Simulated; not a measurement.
# Ir2O6Na2, PBE +U: a self-consistent calculation at fixed positions

Program: an electronic-structure code (development build), plane waves with its own PAW datasets. The cell is a known structure type with other elements put in, at an estimated volume. It was generated, and needn't be a real material.

## Input

Lengths are in Å, energies in eV and positions fractional. Keys for the starting density, mixing and convergence are left out.

```yaml
crystal:
  lattice:
    - [0.0, 3.93926643, 3.93926643]
    - [3.93926643, 0.0, 3.93926643]
    - [3.93926643, 3.93926643, 0.0]
  atoms:
    - { symbol: Ir, position: [0.0, 0.0, 0.0], spin: 4.0 }
    - { symbol: Ir, position: [0.5, 0.5, 0.5], spin: -4.0 }
    - { symbol: O, position: [0.75, 0.25, 0.25] }
    - { symbol: O, position: [0.25, 0.75, 0.75] }
    - { symbol: O, position: [0.25, 0.75, 0.25] }
    - { symbol: O, position: [0.75, 0.25, 0.75] }
    - { symbol: O, position: [0.25, 0.25, 0.75] }
    - { symbol: O, position: [0.75, 0.75, 0.25] }
    - { symbol: Na, position: [0.25, 0.25, 0.25] }
    - { symbol: Na, position: [0.75, 0.75, 0.75] }
kpoints:
  mp_grid: { grid: [4, 4, 4], shift: [0.0, 0.0, 0.0] }
magnetization:
  spin_polarized: true
scf:
  occupations: { method: gaussian, width: 0.0274 }
hamiltonian:
  pseudopotentials: { kind: paw }
  xc: pbe
  hubbard:
    projectors: all-electron-ortho-atomic
    sites: [{ species: Ir, l: d, u_eff: 2.64 }]
basis:
  ecutwfc: 420
```

## Result

- Free energy: -30237.2998 eV per cell, -3023.7300 eV per atom (its zero depends on the PAW datasets)
- Energy extrapolated to zero smearing: -30237.2992 eV per cell
- Valence electrons: 88
- k-points at the start of the run: 8
- Spin: collinear
- Total spin moment of the cell: about -4.3 μB

Electrons near each atom are the smooth valence density's integral over a sphere (radii in Å: Ir 1.40, O 0.95, Na 1.40). The spheres may overlap, only waves up to 11 Å⁻¹ are summed, and the values aren't ionic charges. The spin moments are the program's own, from other spheres that don't overlap.

| Atom | Electrons | Spin moment, μB |
|---|---|---|
| Ir 1 | 16.48 | -0.84 |
| Ir 2 | 16.48 | -0.84 |
| O 3 | 5.69 | -0.29 |
| O 4 | 5.69 | -0.29 |
| O 5 | 5.69 | -0.29 |
| O 6 | 5.69 | -0.29 |
| O 7 | 5.69 | -0.29 |
| O 8 | 5.69 | -0.29 |
| Na 9 | 8.20 | -0.01 |
| Na 10 | 8.20 | -0.01 |

Long-wave Fourier components of the smooth valence density, as the integral over the cell of the density times exp(-iG·r), in electrons:

| h k l | d, Å | Re | Im |
|---|---|---|---|
| 1 1 0 | 3.939 | 19.4 | 0.00 |
| 0 1 1 | 3.939 | 19.4 | 0.00 |
| 1 0 1 | 3.939 | 19.4 | 0.00 |
| 1 -1 0 | 2.785 | 22.3 | 0.00 |
| 0 1 -1 | 2.785 | 22.3 | 0.00 |
| 1 0 -1 | 2.785 | 22.3 | 0.00 |
| 1 2 1 | 2.785 | 22.3 | 0.00 |
| 2 1 1 | 2.785 | 22.3 | 0.00 |
| 1 1 2 | 2.785 | 22.3 | 0.00 |
| 0 2 0 | 2.274 | -18.6 | 0.00 |
| 2 0 0 | 2.274 | -18.6 | 0.00 |
| 0 0 2 | 2.274 | -18.6 | 0.00 |
| 2 2 2 | 2.274 | -18.6 | 0.00 |
| 2 2 0 | 1.970 | 39.1 | 0.00 |

This state isn't known to be the ground state.
